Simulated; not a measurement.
# Mg3, a composed functional: a self-consistent calculation at fixed positions

Program: an electronic-structure code (development build), plane waves with its own PAW datasets. The cell is a crystal's, with a point defect. It was generated, and needn't be a real material.

## Input

Lengths are in Å, energies in eV and positions fractional. Keys for the starting density, mixing and convergence are left out.

```yaml
crystal:
  lattice:
    - [0.030296, 3.68049, 3.719912]
    - [3.799003, 0.003908, 3.7463]
    - [3.849658, 3.757533, -0.046747]
  atoms:
    - { symbol: Mg, position: [0.489231, 0.554472, 0.513012] }
    - { symbol: Mg, position: [0.228007, 0.201987, 0.295072] }
    - { symbol: Mg, position: [0.778977, 0.722723, 0.721478] }
kpoints:
  mp_grid: { grid: [4, 4, 4], shift: [0.5, 0.0, 0.5] }
magnetization:
  spin_polarized: false
scf:
  occupations: { method: fermi_dirac }
  lower_state_search: "off"
hamiltonian:
  pseudopotentials: { kind: paw }
  xc: { exchange: r2scan, correlation: pbesol }
basis:
  ecutwfc: 500
```

## Result

- Free energy: -5783.3220 eV per cell, -1927.7740 eV per atom (its zero depends on the PAW datasets)
- Energy extrapolated to zero smearing: -5783.2845 eV per cell
- Valence electrons: 30
- k-points at the start of the run: 32
- Spin: not polarised

Electrons near each atom are the smooth valence density's integral over a sphere (radii in Å: Mg 1.40). The spheres may overlap, only waves up to 11 Å⁻¹ are summed, and the values aren't ionic charges.

| Atom | Electrons |
|---|---|
| Mg 1 | 8.79 |
| Mg 2 | 8.68 |
| Mg 3 | 8.67 |

Long-wave Fourier components of the smooth valence density, as its integral over the cell times exp(-iG·r), in electrons:

| h k l | d, Å | Re | Im |
|---|---|---|---|
| 0 0 1 | 4.410 | -11.9 | 0.86 |
| 1 1 1 | 4.336 | -7.49 | 2.89 |
| 0 1 0 | 4.332 | -6.58 | 3.02 |
| 1 0 0 | 4.290 | -5.45 | -0.61 |
| 0 1 1 | 3.808 | -7.89 | -6.06 |
| 1 1 0 | 3.756 | -7.17 | -5.33 |
| 1 0 1 | 3.716 | -7.48 | 1.03 |
| 1 1 2 | 2.689 | 19.0 | -1.41 |
| 1 0 -1 | 2.681 | 19.0 | 1.36 |
| 0 1 -1 | 2.668 | 18.7 | 1.90 |
| 1 2 1 | 2.667 | 17.3 | 0.93 |
| 1 -1 0 | 2.632 | 18.7 | -0.75 |
| 2 1 1 | 2.616 | 19.2 | -0.03 |
| 0 1 2 | 2.310 | -0.59 | 3.73 |

This state isn't known to be the ground state.
